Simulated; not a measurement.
# Rb, a composed functional: a self-consistent calculation at fixed positions

Program: an electronic-structure code (development build), plane waves with its own PAW datasets. The system is an isolated atom, molecule or cluster in a periodic box.

## Input

Lengths are in Å, energies in eV and positions fractional. Keys for the starting density, mixing and convergence are left out.

```yaml
crystal:
  lattice:
    - [9.963099, 0.0, 0.0]
    - [0.0, 9.963099, 0.0]
    - [0.0, 0.0, 9.963099]
  atoms:
    - { symbol: Rb, position: [0.5, 0.5, 0.5], spin: 1.0 }
kpoints:
  mp_grid: { grid: [1, 1, 1], shift: [0.0, 0.0, 0.0] }
magnetization:
  spin_polarized: true
scf:
  occupations: { method: fermi_dirac }
hamiltonian:
  pseudopotentials: { kind: paw }
  xc:
    exchange: { pbe: { weight: 1.0, kappa: 0.574, mu: 0.1085 } }
    correlation: lyp
basis:
  ecutwfc: 420
```

## Result

- Free energy: -3198.2242 eV per cell, -3198.2242 eV per atom (its zero depends on the PAW datasets)
- Energy extrapolated to zero smearing: -3198.1549 eV per cell
- Valence electrons: 9
- k-points at the start of the run: 1
- Spin: collinear, with every site's spin moment under 0.01 μB

Electrons near each atom are the smooth valence density's integral over a sphere (radii in Å: Rb 1.40). The spheres may overlap, only waves up to 11 Å⁻¹ are summed, and the values aren't ionic charges.

| Atom | Electrons |
|---|---|
| Rb 1 | 7.40 |

Long-wave Fourier components of the smooth valence density, as its integral over the cell times exp(-iG·r), in electrons:

| h k l | d, Å | Re | Im |
|---|---|---|---|
| 0 0 1 | 9.963 | -8.06 | 0.00 |
| 0 1 0 | 9.963 | -8.06 | 0.00 |
| 1 0 0 | 9.963 | -8.06 | 0.00 |
| 0 1 1 | 7.045 | 7.38 | 0.00 |
| 0 1 -1 | 7.045 | 7.38 | 0.00 |
| 1 0 1 | 7.045 | 7.38 | 0.00 |
| 1 0 -1 | 7.045 | 7.38 | 0.00 |
| 1 1 0 | 7.045 | 7.38 | 0.00 |
| 1 -1 0 | 7.045 | 7.38 | 0.00 |
| 1 1 1 | 5.752 | -6.84 | 0.00 |
| 1 1 -1 | 5.752 | -6.84 | 0.00 |
| 1 -1 1 | 5.752 | -6.84 | 0.00 |
| 1 -1 -1 | 5.752 | -6.84 | 0.00 |
| 0 0 2 | 4.981 | 6.39 | 0.00 |

This state isn't known to be the ground state.
